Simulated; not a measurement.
# Sm2Se2O6, PBE: a self-consistent calculation at fixed positions

Program: an electronic-structure code (development build), plane waves with its own PAW datasets. The cell is a known structure type with other elements put in, then strained and with its atoms displaced. It was generated, and needn't be a real material.

## Input

Lengths are in Å, energies in eV and positions fractional. Keys for the starting density, mixing and convergence are left out.

```yaml
crystal:
  lattice:
    - [6.391899, 0.012537, -0.067268]
    - [0.010447, 5.257651, -0.053484]
    - [-1.340968, -0.044069, 4.143716]
  atoms:
    - { symbol: Sm, position: [0.708575, 0.248818, 0.324312] }
    - { symbol: Sm, position: [0.307371, 0.754011, 0.633364] }
    - { symbol: Se, position: [0.165792, 0.24461, 0.061064] }
    - { symbol: Se, position: [0.834482, 0.765626, 0.934169] }
    - { symbol: O, position: [0.105762, 0.237672, 0.660293] }
    - { symbol: O, position: [0.880465, 0.755696, 0.332476] }
    - { symbol: O, position: [0.322911, 0.486057, 0.157798] }
    - { symbol: O, position: [0.674192, 0.997376, 0.853735] }
    - { symbol: O, position: [0.674655, 0.520502, 0.809622] }
    - { symbol: O, position: [0.337171, 0.028696, 0.183822] }
kpoints:
  mp_grid: { grid: [3, 4, 4], shift: [0.5, 0.0, 0.0] }
magnetization:
  spin_polarized: false
scf:
  occupations: { method: fermi_dirac }
  lower_state_search: "off"
hamiltonian:
  pseudopotentials: { kind: paw }
  xc: pbe
basis:
  ecutwfc: 420
```

## Result

- Free energy: -30822.8686 eV per cell, -3082.2869 eV per atom (its zero depends on the PAW datasets)
- Energy extrapolated to zero smearing: -30822.0630 eV per cell
- Valence electrons: 100
- k-points at the start of the run: 26
- Spin: not polarised

Electrons near each atom are the smooth valence density's integral over a sphere (radii in Å: Sm 1.40, Se 1.40, O 0.95). The spheres may overlap, only waves up to 11 Å⁻¹ are summed, and the values aren't ionic charges.

| Atom | Electrons |
|---|---|
| Sm 1 | 13.74 |
| Sm 2 | 13.72 |
| Se 3 | 18.19 |
| Se 4 | 17.99 |
| O 5 | 5.82 |
| O 6 | 5.81 |
| O 7 | 5.95 |
| O 8 | 6.00 |
| O 9 | 5.90 |
| O 10 | 6.00 |

Long-wave Fourier components of the smooth valence density, as its integral over the cell times exp(-iG·r), in electrons:

| h k l | d, Å | Re | Im |
|---|---|---|---|
| 1 0 0 | 6.061 | 4.26 | 0.94 |
| 0 1 0 | 5.257 | 2.80 | -0.73 |
| 0 0 1 | 4.129 | 15.2 | -1.62 |
| 1 0 -1 | 4.066 | 8.02 | 1.81 |
| 1 -1 0 | 3.976 | 9.63 | 1.67 |
| 1 1 0 | 3.966 | -8.04 | -0.32 |
| 0 1 -1 | 3.279 | 19.3 | -2.04 |
| 1 1 -1 | 3.245 | -32.6 | 4.04 |
| 0 1 1 | 3.216 | -16.4 | -2.68 |
| 1 -1 -1 | 3.188 | 31.6 | -1.04 |
| 2 0 0 | 3.030 | -33.2 | 1.85 |
| 1 0 1 | 2.998 | 3.30 | 1.91 |
| 2 0 -1 | 2.927 | -12.0 | -3.89 |
| 0 2 0 | 2.628 | -26.9 | -0.47 |

This state isn't known to be the ground state.
